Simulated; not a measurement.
# Ti3Hg, PBE: a self-consistent calculation at fixed positions

Program: an electronic-structure code (development build), plane waves with its own PAW datasets. The cell matches entry 1522698 of the Crystallography Open Database, at 1.014 times its volume per atom.

## Input

Lengths are in Å, energies in eV and positions fractional. Keys for the starting density, mixing and convergence are left out.

```yaml
crystal:
  lattice:
    - [4.185486, 0.0, 0.0]
    - [0.0, 4.185486, 0.0]
    - [0.0, 0.0, 4.185486]
  atoms:
    - { symbol: Ti, position: [0.0, 0.5, 0.5] }
    - { symbol: Ti, position: [0.5, 0.0, 0.5] }
    - { symbol: Ti, position: [0.5, 0.5, 0.0] }
    - { symbol: Hg, position: [0.0, 0.0, 0.0] }
kpoints:
  mp_grid: { grid: [4, 4, 4], shift: [0.5, 0.5, 0.5] }
magnetization:
  spin_polarized: false
scf:
  occupations: { method: fermi_dirac, width: 0.0201 }
  lower_state_search: "off"
hamiltonian:
  pseudopotentials: { kind: paw }
  xc: pbe
basis:
  ecutwfc: 420
```

## Result

- Free energy: -21312.5961 eV per cell, -5328.1490 eV per atom (its zero depends on the PAW datasets)
- Energy extrapolated to zero smearing: -21312.5864 eV per cell
- Valence electrons: 56
- k-points at the start of the run: 4
- Spin: not polarised

Electrons near each atom are the smooth valence density's integral over a sphere (radii in Å: Ti 1.40, Hg 1.40). The spheres may overlap, only waves up to 11 Å⁻¹ are summed, and the values aren't ionic charges.

| Atom | Electrons |
|---|---|
| Ti 1 | 10.81 |
| Ti 2 | 10.81 |
| Ti 3 | 10.81 |
| Hg 4 | 18.84 |

Long-wave Fourier components of the smooth valence density, as its integral over the cell times exp(-iG·r), in electrons:

| h k l | d, Å | Re | Im |
|---|---|---|---|
| 0 0 1 | 4.186 | 6.40 | 0.00 |
| 0 1 0 | 4.186 | 6.40 | 0.00 |
| 1 0 0 | 4.186 | 6.40 | 0.00 |
| 0 1 1 | 2.960 | 5.20 | 0.00 |
| 0 1 -1 | 2.960 | 5.20 | 0.00 |
| 1 0 1 | 2.960 | 5.20 | 0.00 |
| 1 0 -1 | 2.960 | 5.20 | 0.00 |
| 1 1 0 | 2.960 | 5.20 | 0.00 |
| 1 -1 0 | 2.960 | 5.20 | 0.00 |
| 1 1 1 | 2.417 | 27.8 | 0.00 |
| 1 1 -1 | 2.417 | 27.8 | 0.00 |
| 1 -1 1 | 2.417 | 27.8 | 0.00 |
| 1 -1 -1 | 2.417 | 27.8 | 0.00 |
| 0 0 2 | 2.093 | 23.5 | 0.00 |

This state isn't known to be the ground state.
